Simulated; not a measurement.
# Sb3Ti2Cu, HSE06: a self-consistent calculation at fixed positions

Program: an electronic-structure code (development build), plane waves with its own PAW datasets. The cell is strained, with displaced atoms. It was generated, and needn't be a real material.

## Input

Lengths are in Å, energies in eV and positions fractional. Keys for the starting density, mixing and convergence are left out.

```yaml
crystal:
  lattice:
    - [3.889655, 0.036653, -0.026924]
    - [0.036653, 3.915909, -0.01628]
    - [-0.059316, -0.035867, 8.956939]
  atoms:
    - { symbol: Sb, position: [0.997742, 0.493795, 0.39056], spin: 0.0 }
    - { symbol: Sb, position: [0.538378, 0.982652, 0.612486], spin: 0.0 }
    - { symbol: Ti, position: [0.992598, 0.53628, 0.736406], spin: 1.0 }
    - { symbol: Ti, position: [0.463964, 0.933994, 0.265658], spin: -1.0 }
    - { symbol: Sb, position: [0.496823, 0.500502, 0.010619], spin: 0.0 }
    - { symbol: Cu, position: [0.990094, 0.940609, 0.994481], spin: 1.0 }
kpoints:
  mp_grid: { grid: [5, 5, 2], shift: [0, 0, 0] }
magnetization:
  spin_polarized: true
scf:
  occupations: { method: fermi_dirac }
hamiltonian:
  pseudopotentials: { kind: paw }
  xc: hse06
basis:
  ecutwfc: 420
```

## Result

- Free energy: -31089.3400 eV per cell, -5181.5567 eV per atom (its zero depends on the PAW datasets)
- Energy extrapolated to zero smearing: -31089.2939 eV per cell
- Valence electrons: 88
- k-points at the start of the run: 26
- Spin: collinear
- Total spin moment of the cell: about 1.4 μB

Electrons near each atom are the smooth valence density's integral over a sphere (radii in Å: Sb 1.40, Ti 1.40, Cu 1.40). The spheres may overlap, only waves up to 11 Å⁻¹ are summed, and the values aren't ionic charges. The spin moments are the program's own, from other spheres that don't overlap.

| Atom | Electrons | Spin moment, μB |
|---|---|---|
| Sb 1 | 13.10 | -0.04 |
| Sb 2 | 13.12 | -0.05 |
| Ti 3 | 10.58 | 0.84 |
| Ti 4 | 10.57 | 0.43 |
| Sb 5 | 13.16 | -0.04 |
| Cu 6 | 18.48 | 0.00 |

Long-wave Fourier components of the smooth valence density, as its integral over the cell times exp(-iG·r), in electrons:

| h k l | d, Å | Re | Im |
|---|---|---|---|
| 0 0 1 | 8.956 | 8.82 | -0.07 |
| 0 0 2 | 4.478 | 13.9 | -0.23 |
| 0 1 0 | 3.915 | 3.71 | 12.2 |
| 1 0 0 | 3.889 | 5.91 | 1.97 |
| 0 1 -1 | 3.598 | 4.29 | 5.88 |
| 1 0 -1 | 3.585 | 9.00 | -5.45 |
| 0 1 1 | 3.577 | 4.86 | 3.61 |
| 1 0 1 | 3.550 | 1.53 | 3.38 |
| 0 0 3 | 2.985 | 35.9 | -0.59 |
| 0 1 -2 | 2.959 | 4.30 | 13.6 |
| 1 0 -2 | 2.956 | 3.63 | -14.3 |
| 0 1 2 | 2.936 | 5.56 | -11.6 |
| 1 0 2 | 2.917 | 8.17 | 18.6 |
| 1 1 0 | 2.785 | -7.45 | 3.92 |

This state isn't known to be the ground state.
